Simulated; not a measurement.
# La6Ce2Bi4, r2SCAN: a self-consistent calculation at fixed positions

Program: an electronic-structure code (development build), plane waves with its own PAW datasets. The cell is a slab in vacuum. It was generated, and needn't be a real material.

## Input

Lengths are in Å, energies in eV and positions fractional. Keys for the starting density, mixing and convergence are left out.

```yaml
crystal:
  lattice:
    - [8.454192, 0.0, 0.0]
    - [0.006785, 5.292064, 0.0]
    - [0.0, 0.0, 24.72695248]
  atoms:
    - { symbol: La, position: [0.643796, 0.749986, 0.46898457] }
    - { symbol: La, position: [0.651865, 0.242058, 0.65559867] }
    - { symbol: La, position: [0.348718, 0.751569, 0.34375445] }
    - { symbol: La, position: [0.346694, 0.262157, 0.52889283] }
    - { symbol: La, position: [0.500686, 0.243288, 0.4080716] }
    - { symbol: La, position: [0.494673, 0.748725, 0.59614488] }
    - { symbol: Ce, position: [0.998474, 0.241462, 0.40775208] }
    - { symbol: Ce, position: [0.013914, 0.751784, 0.5939918] }
    - { symbol: Bi, position: [0.240134, 0.749116, 0.46989438] }
    - { symbol: Bi, position: [0.253408, 0.256071, 0.65624555] }
    - { symbol: Bi, position: [0.750928, 0.759067, 0.34449275] }
    - { symbol: Bi, position: [0.747899, 0.267319, 0.53265571] }
kpoints:
  mp_grid: { grid: [2, 4, 1], shift: [0.5, 0.5, 0.0] }
magnetization:
  spin_polarized: false
scf:
  occupations: { method: fermi_dirac }
  lower_state_search: standard
hamiltonian:
  pseudopotentials: { kind: paw }
  xc: r2scan
efield:
  axis: 3
  dipole_correction: true
basis:
  ecutwfc: 500
```

## Result

- Free energy: -100413.3793 eV per cell, -8367.7816 eV per atom (its zero depends on the PAW datasets)
- Energy extrapolated to zero smearing: -100412.8779 eV per cell
- Valence electrons: 150
- k-points at the start of the run: 4
- Spin: not polarised

Electrons near each atom are the smooth valence density's integral over a sphere (radii in Å: La 1.40, Ce 1.40, Bi 1.40). The spheres may overlap, only waves up to 11 Å⁻¹ are summed, and the values aren't ionic charges.

| Atom | Electrons |
|---|---|
| La 1 | 8.36 |
| La 2 | 8.25 |
| La 3 | 8.22 |
| La 4 | 8.37 |
| La 5 | 8.36 |
| La 6 | 8.33 |
| Ce 7 | 9.17 |
| Ce 8 | 9.18 |
| Bi 9 | 13.02 |
| Bi 10 | 12.90 |
| Bi 11 | 12.89 |
| Bi 12 | 13.01 |

Long-wave Fourier components of the smooth valence density, as its integral over the cell times exp(-iG·r), in electrons:

| h k l | d, Å | Re | Im |
|---|---|---|---|
| 0 0 1 | 24.727 | -117 | 0.45 |
| 0 0 2 | 12.364 | 43.5 | -0.45 |
| 1 0 0 | 8.454 | -20.1 | -1.38 |
| 0 0 3 | 8.242 | 14.1 | -0.07 |
| 1 0 1 | 8.000 | 23.6 | 0.72 |
| 1 0 -1 | 8.000 | 6.41 | 1.61 |
| 1 0 2 | 6.979 | -12.1 | -0.22 |
| 1 0 -2 | 6.979 | 2.81 | -1.27 |
| 0 0 4 | 6.182 | -24.8 | 0.75 |
| 1 0 3 | 5.902 | -5.51 | 0.30 |
| 1 0 -3 | 5.902 | 2.07 | 0.68 |
| 0 1 0 | 5.292 | -0.49 | 0.07 |
| 0 1 1 | 5.175 | 22.7 | -1.43 |
| 0 1 -1 | 5.175 | -21.0 | 1.52 |

This state isn't known to be the ground state.
